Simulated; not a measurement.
# Ta4Al4O16, r2SCAN: a self-consistent calculation at fixed positions

Program: an electronic-structure code (development build), plane waves with its own PAW datasets. The cell is strained, with displaced atoms. It was generated, and needn't be a real material.

## Input

Lengths are in Å, energies in eV and positions fractional. Keys for the starting density, mixing and convergence are left out.

```yaml
crystal:
  lattice:
    - [-1.981304, 3.903117, 6.290406]
    - [6.169512, -1.92636, 0.001039]
    - [1.976207, 3.785941, -6.220003]
  atoms:
    - { symbol: Ta, position: [0.172235, 0.204023, 0.934053] }
    - { symbol: Ta, position: [0.663819, 0.213587, 0.428469] }
    - { symbol: Ta, position: [0.341, 0.796105, 0.564425] }
    - { symbol: Ta, position: [0.827695, 0.787363, 0.060781] }
    - { symbol: Al, position: [0.008896, 0.403682, 0.188224] }
    - { symbol: Al, position: [0.506883, 0.395122, 0.686292] }
    - { symbol: Al, position: [0.493988, 0.600818, 0.30899] }
    - { symbol: Al, position: [0.979062, 0.597117, 0.813877] }
    - { symbol: O, position: [0.335485, 0.291112, 0.811296] }
    - { symbol: O, position: [0.836063, 0.278928, 0.307635] }
    - { symbol: O, position: [0.165289, 0.715194, 0.694004] }
    - { symbol: O, position: [0.660303, 0.720225, 0.18747] }
    - { symbol: O, position: [0.201295, 0.525688, 0.065446] }
    - { symbol: O, position: [0.701996, 0.521588, 0.562203] }
    - { symbol: O, position: [0.307741, 0.467039, 0.442502] }
    - { symbol: O, position: [0.798895, 0.472022, 0.941088] }
    - { symbol: O, position: [0.46819, 0.122734, 0.597996] }
    - { symbol: O, position: [0.948739, 0.112551, 0.088623] }
    - { symbol: O, position: [0.044815, 0.885952, 0.905455] }
    - { symbol: O, position: [0.534863, 0.879792, 0.405576] }
    - { symbol: O, position: [0.42508, 0.282619, 0.224243] }
    - { symbol: O, position: [0.912695, 0.275108, 0.708714] }
    - { symbol: O, position: [0.073971, 0.718547, 0.280161] }
    - { symbol: O, position: [0.583619, 0.724499, 0.779944] }
kpoints:
  mp_grid: { grid: [3, 3, 3], shift: [0.0, 0.5, 0.0] }
magnetization:
  spin_polarized: false
scf:
  occupations: { method: fermi_dirac }
  lower_state_search: "off"
hamiltonian:
  pseudopotentials: { kind: paw }
  xc: r2scan
basis:
  ecutwfc: 500
```

## Result

- Free energy: -51070.1707 eV per cell, -2127.9238 eV per atom (its zero depends on the PAW datasets)
- Energy extrapolated to zero smearing: -51070.1707 eV per cell
- Valence electrons: 160
- k-points at the start of the run: 14
- Spin: not polarised

Electrons near each atom are the smooth valence density's integral over a sphere (radii in Å: Ta 1.40, Al 1.40, O 0.95). The spheres may overlap, only waves up to 11 Å⁻¹ are summed, and the values aren't ionic charges.

| Atom | Electrons |
|---|---|
| Ta 1 | 11.81 |
| Ta 2 | 11.86 |
| Ta 3 | 11.59 |
| Ta 4 | 11.81 |
| Al 5 | 3.39 |
| Al 6 | 3.56 |
| Al 7 | 3.49 |
| Al 8 | 3.38 |
| O 9 | 5.85 |
| O 10 | 5.82 |
| O 11 | 5.74 |
| O 12 | 5.83 |
| O 13 | 5.82 |
| O 14 | 5.86 |
| O 15 | 5.83 |
| O 16 | 5.86 |
| O 17 | 5.87 |
| O 18 | 5.82 |
| O 19 | 5.87 |
| O 20 | 5.84 |
| O 21 | 5.89 |
| O 22 | 5.82 |
| O 23 | 5.85 |
| O 24 | 5.87 |

Long-wave Fourier components of the smooth valence density, as the integral over the cell of the density times exp(-iG·r), in electrons:

| h k l | d, Å | Re | Im |
|---|---|---|---|
| 0 0 1 | 6.536 | 0.14 | -0.01 |
| 1 0 -1 | 6.260 | 22.0 | -0.18 |
| 1 0 0 | 6.120 | -1.92 | 1.35 |
| 0 1 0 | 5.887 | -9.57 | -0.47 |
| 1 -1 0 | 5.487 | 0.19 | -0.50 |
| 1 -1 -1 | 5.119 | 35.9 | -0.59 |
| 0 1 -1 | 4.656 | 0.72 | 0.64 |
| 0 1 1 | 4.138 | 0.24 | 1.62 |
| 1 1 -1 | 3.764 | -31.5 | 0.63 |
| 1 0 -2 | 3.749 | -1.02 | 0.41 |
| 2 -1 -1 | 3.744 | -2.04 | -0.35 |
| 1 0 1 | 3.659 | 42.7 | 0.32 |
| 1 -1 1 | 3.650 | 41.5 | 0.57 |
| 1 1 0 | 3.583 | 0.54 | 0.21 |

This state isn't known to be the ground state.
